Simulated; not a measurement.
# TiP, a composed functional: a self-consistent calculation at fixed positions

Program: an electronic-structure code (development build), plane waves with its own PAW datasets. The cell is a known structure type with other elements put in, then strained and with its atoms displaced. It was generated, and needn't be a real material.

## Input

Lengths are in Å, energies in eV and positions fractional. Keys for the starting density, mixing and convergence are left out.

```yaml
crystal:
  lattice:
    - [0.042815, 2.463389, 2.467524]
    - [2.425041, 0.034441, 2.475898]
    - [2.455324, 2.502046, 0.004158]
  atoms:
    - { symbol: Ti, position: [0.948876, 0.013232, 0.044693] }
    - { symbol: P, position: [0.529087, 0.527132, 0.47575] }
kpoints:
  mp_grid: { grid: [6, 6, 6], shift: [0.0, 0.5, 0.0] }
magnetization:
  spin_polarized: false
scf:
  occupations: { method: fermi_dirac }
  lower_state_search: "off"
hamiltonian:
  pseudopotentials: { kind: paw }
  xc: { exchange: rpw86, correlation: vwn5 }
basis:
  ecutwfc: 420
```

## Result

- Free energy: -3329.5347 eV per cell, -1664.7673 eV per atom (its zero depends on the PAW datasets)
- Energy extrapolated to zero smearing: -3329.5121 eV per cell
- Valence electrons: 17
- k-points at the start of the run: 108
- Spin: not polarised

Electrons near each atom are the smooth valence density's integral over a sphere (radii in Å: Ti 1.40, P 1.39). The spheres may overlap, only waves up to 11 Å⁻¹ are summed, and the values aren't ionic charges.

| Atom | Electrons |
|---|---|
| Ti 1 | 11.33 |
| P 2 | 5.14 |

Long-wave Fourier components of the smooth valence density, as its integral over the cell times exp(-iG·r), in electrons:

| h k l | d, Å | Re | Im |
|---|---|---|---|
| 1 1 1 | 2.862 | 5.38 | 0.06 |
| 0 0 1 | 2.855 | 5.09 | -2.27 |
| 0 1 0 | 2.808 | 5.31 | -0.29 |
| 1 0 0 | 2.795 | 4.98 | 2.55 |
| 1 1 0 | 2.470 | 7.06 | 1.07 |
| 1 0 1 | 2.465 | 7.30 | 0.21 |
| 0 1 1 | 2.418 | 6.69 | -2.16 |
| 1 1 2 | 1.752 | 3.82 | -1.26 |
| 0 1 -1 | 1.746 | 3.92 | 0.75 |
| 2 1 1 | 1.743 | 3.84 | 1.06 |
| 1 2 1 | 1.732 | 3.87 | -0.49 |
| 1 0 -1 | 1.723 | 3.22 | 2.18 |
| 1 -1 0 | 1.701 | 3.50 | 1.49 |
| 1 0 2 | 1.496 | 3.16 | -0.75 |

This state isn't known to be the ground state.
